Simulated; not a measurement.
# TiCs2Cl6, r2SCAN: a self-consistent calculation at fixed positions

Program: an electronic-structure code (development build), plane waves with its own PAW datasets. The cell is strained, with displaced atoms. It was generated, and needn't be a real material.

## Input

Lengths are in Å, energies in eV and positions fractional. Keys for the starting density, mixing and convergence are left out.

```yaml
crystal:
  lattice:
    - [0.004107, 5.1512, 5.154288]
    - [5.15344, 0.000659, 5.157736]
    - [5.154185, 5.155393, -8.6e-05]
  atoms:
    - { symbol: Ti, position: [0.994372, 0.986091, 0.978556] }
    - { symbol: Cs, position: [0.201574, 0.258376, 0.30541] }
    - { symbol: Cs, position: [0.741523, 0.730465, 0.769945] }
    - { symbol: Cl, position: [0.768203, 0.270849, 0.23244] }
    - { symbol: Cl, position: [0.227838, 0.779807, 0.227815] }
    - { symbol: Cl, position: [0.281552, 0.767636, 0.698664] }
    - { symbol: Cl, position: [0.80227, 0.203339, 0.761385] }
    - { symbol: Cl, position: [0.204392, 0.253815, 0.764588] }
    - { symbol: Cl, position: [0.697813, 0.743285, 0.267972] }
kpoints:
  mp_grid: { grid: [3, 3, 3], shift: [0.0, 0.0, 0.0] }
magnetization:
  spin_polarized: false
scf:
  occupations: { method: gaussian, width: 0.0753 }
  lower_state_search: "off"
hamiltonian:
  pseudopotentials: { kind: paw }
  xc: r2scan
basis:
  ecutwfc: 500
```

## Result

- Free energy: -20394.3962 eV per cell, -2266.0440 eV per atom (its zero depends on the PAW datasets)
- Energy extrapolated to zero smearing: -20394.3962 eV per cell
- Valence electrons: 72
- k-points at the start of the run: 14
- Spin: not polarised

Electrons near each atom are the smooth valence density's integral over a sphere (radii in Å: Ti 1.40, Cs 1.40, Cl 1.28). The spheres may overlap, only waves up to 11 Å⁻¹ are summed, and the values aren't ionic charges.

| Atom | Electrons |
|---|---|
| Ti 1 | 10.67 |
| Cs 2 | 6.70 |
| Cs 3 | 6.69 |
| Cl 4 | 6.17 |
| Cl 5 | 6.18 |
| Cl 6 | 6.17 |
| Cl 7 | 6.31 |
| Cl 8 | 6.20 |
| Cl 9 | 6.15 |

Long-wave Fourier components of the smooth valence density, as the integral over the cell of the density times exp(-iG·r), in electrons:

| h k l | d, Å | Re | Im |
|---|---|---|---|
| 0 0 1 | 5.953 | 8.41 | 1.27 |
| 1 1 1 | 5.953 | 10.4 | 2.27 |
| 0 1 0 | 5.952 | 11.1 | 1.03 |
| 1 0 0 | 5.946 | 13.6 | 0.34 |
| 1 1 0 | 5.156 | 9.13 | -8.42 |
| 1 0 1 | 5.153 | 9.34 | 5.90 |
| 0 1 1 | 5.152 | 8.91 | 3.30 |
| 0 1 -1 | 3.646 | 7.28 | -2.27 |
| 1 2 1 | 3.646 | 7.12 | 2.86 |
| 1 1 2 | 3.645 | 6.79 | 0.44 |
| 2 1 1 | 3.643 | 8.58 | -1.86 |
| 1 0 -1 | 3.643 | 7.66 | 0.97 |
| 1 -1 0 | 3.642 | 7.95 | 4.80 |
| 1 2 0 | 3.110 | 9.94 | 1.65 |

This state isn't known to be the ground state.
